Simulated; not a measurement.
# Pb4Ni4F24, a composed functional +U: a self-consistent calculation at fixed positions

Program: an electronic-structure code (development build), plane waves with its own PAW datasets. The cell is a slab in vacuum. It was generated, and needn't be a real material.

## Input

Lengths are in Å, energies in eV and positions fractional. Keys for the starting density, mixing and convergence are left out.

```yaml
crystal:
  lattice:
    - [5.246159, 0.0, 0.0]
    - [-2.600591, -4.928401, 0.0]
    - [0.0, 0.0, 33.89856783]
  atoms:
    - { symbol: Pb, position: [0.418878, 0.558174, 0.2710921] }
    - { symbol: Pb, position: [0.080289, 0.823219, 0.39655047] }
    - { symbol: Pb, position: [0.727272, 0.135987, 0.52839329] }
    - { symbol: Pb, position: [0.34987, 0.437309, 0.65276027] }
    - { symbol: Ni, position: [0.759282, 0.199892, 0.33617532], spin: -2.0 }
    - { symbol: Ni, position: [0.434438, 0.47946, 0.45511353], spin: 2.0 }
    - { symbol: Ni, position: [0.055618, 0.814219, 0.58600233], spin: 2.0 }
    - { symbol: Ni, position: [0.710811, 0.089979, 0.7159644], spin: 2.0 }
    - { symbol: F, position: [0.985254, 0.009339, 0.33794437] }
    - { symbol: F, position: [0.635841, 0.261095, 0.47669541] }
    - { symbol: F, position: [0.230771, 0.564177, 0.59918413] }
    - { symbol: F, position: [0.905572, 0.845825, 0.72983297] }
    - { symbol: F, position: [0.834985, 0.771745, 0.25074806] }
    - { symbol: F, position: [0.572938, 0.109452, 0.38159714] }
    - { symbol: F, position: [0.144712, 0.339218, 0.50942609] }
    - { symbol: F, position: [0.778507, 0.613892, 0.63970093] }
    - { symbol: F, position: [0.443914, 0.850361, 0.29546076] }
    - { symbol: F, position: [0.143477, 0.18502, 0.43013423] }
    - { symbol: F, position: [0.798438, 0.497614, 0.55348182] }
    - { symbol: F, position: [0.362874, 0.769353, 0.68769358] }
    - { symbol: F, position: [0.456894, 0.359511, 0.31500799] }
    - { symbol: F, position: [0.196598, 0.691794, 0.44740684] }
    - { symbol: F, position: [0.835445, 0.995117, 0.58102202] }
    - { symbol: F, position: [0.462441, 0.278648, 0.70270648] }
    - { symbol: F, position: [0.00345, 0.328745, 0.28699118] }
    - { symbol: F, position: [0.608028, 0.599721, 0.4123817] }
    - { symbol: F, position: [0.257832, 0.923545, 0.53515505] }
    - { symbol: F, position: [0.961047, 0.233269, 0.66760438] }
    - { symbol: F, position: [0.078478, 0.5524, 0.3659678] }
    - { symbol: F, position: [0.683783, 0.789076, 0.49692527] }
    - { symbol: F, position: [0.328944, 0.103837, 0.62108705] }
    - { symbol: F, position: [0.969828, 0.333044, 0.74925194] }
kpoints:
  mp_grid: { grid: [4, 4, 1], shift: [0.0, 0.0, 0.0] }
magnetization:
  spin_polarized: true
scf:
  occupations: { method: cold, width: 0.01 }
hamiltonian:
  pseudopotentials: { kind: paw }
  xc: { exchange: r2scan, correlation: pbesol }
  hubbard:
    projectors: all-electron-ortho-atomic
    sites: [{ species: Ni, l: d, u_eff: 5.74 }]
efield:
  axis: 3
  dipole_correction: true
basis:
  ecutwfc: 500
```

## Result

- Free energy: -90598.8494 eV per cell, -2831.2140 eV per atom (its zero depends on the PAW datasets)
- Energy extrapolated to zero smearing: -90598.8494 eV per cell
- Valence electrons: 296
- k-points at the start of the run: 10
- Spin: collinear

Electrons near each atom are the smooth valence density's integral over a sphere (radii in Å: Pb 1.40, Ni 1.38, F 0.96). The spheres may overlap, only waves up to 11 Å⁻¹ are summed, and the values aren't ionic charges. The spin moments are the program's own, from other spheres that don't overlap.

| Atom | Electrons | Spin moment, μB |
|---|---|---|
| Pb 1 | 12.78 | 0.03 |
| Pb 2 | 12.13 | 0.00 |
| Pb 3 | 12.06 | 0.00 |
| Pb 4 | 12.23 | 0.00 |
| Ni 5 | 17.58 | -1.70 |
| Ni 6 | 18.08 | 1.65 |
| Ni 7 | 17.59 | 1.75 |
| Ni 8 | 17.35 | 1.65 |
| F 9 | 6.70 | -0.02 |
| F 10 | 6.77 | 0.02 |
| F 11 | 6.74 | 0.02 |
| F 12 | 6.47 | -0.54 |
| F 13 | 6.68 | 0.18 |
| F 14 | 6.78 | -0.01 |
| F 15 | 6.74 | 0.01 |
| F 16 | 6.73 | 0.01 |
| F 17 | 6.90 | 0.02 |
| F 18 | 6.74 | 0.02 |
| F 19 | 6.77 | 0.01 |
| F 20 | 6.71 | 0.00 |
| F 21 | 6.81 | 0.02 |
| F 22 | 6.73 | 0.02 |
| F 23 | 6.77 | 0.02 |
| F 24 | 6.74 | 0.01 |
| F 25 | 6.78 | 0.08 |
| F 26 | 6.85 | 0.03 |
| F 27 | 6.72 | 0.03 |
| F 28 | 6.83 | 0.02 |
| F 29 | 6.85 | 0.00 |
| F 30 | 6.72 | 0.01 |
| F 31 | 6.77 | 0.02 |
| F 32 | 6.63 | -0.29 |

Long-wave Fourier components of the smooth valence density, as its integral over the cell times exp(-iG·r), in electrons:

| h k l | d, Å | Re | Im |
|---|---|---|---|
| 0 0 1 | 33.899 | -184 | 0.30 |
| 0 0 2 | 16.949 | -7.30 | 0.45 |
| 0 0 3 | 11.300 | 60.9 | -1.13 |
| 0 0 4 | 8.475 | 7.31 | -0.93 |
| 0 0 5 | 6.780 | -36.5 | 4.15 |
| 0 0 6 | 5.650 | -9.53 | -0.96 |
| 0 1 0 | 4.928 | -2.96 | -13.6 |
| 0 1 1 | 4.877 | 9.34 | 19.4 |
| 0 1 -1 | 4.877 | -1.38 | -11.8 |
| 0 0 7 | 4.843 | 35.8 | -10.5 |
| 0 1 2 | 4.732 | 5.20 | 6.46 |
| 0 1 -2 | 4.732 | -19.1 | 21.9 |
| 1 0 0 | 4.640 | 3.31 | 10.8 |
| 1 -1 0 | 4.622 | -0.50 | 18.0 |

This state isn't known to be the ground state.
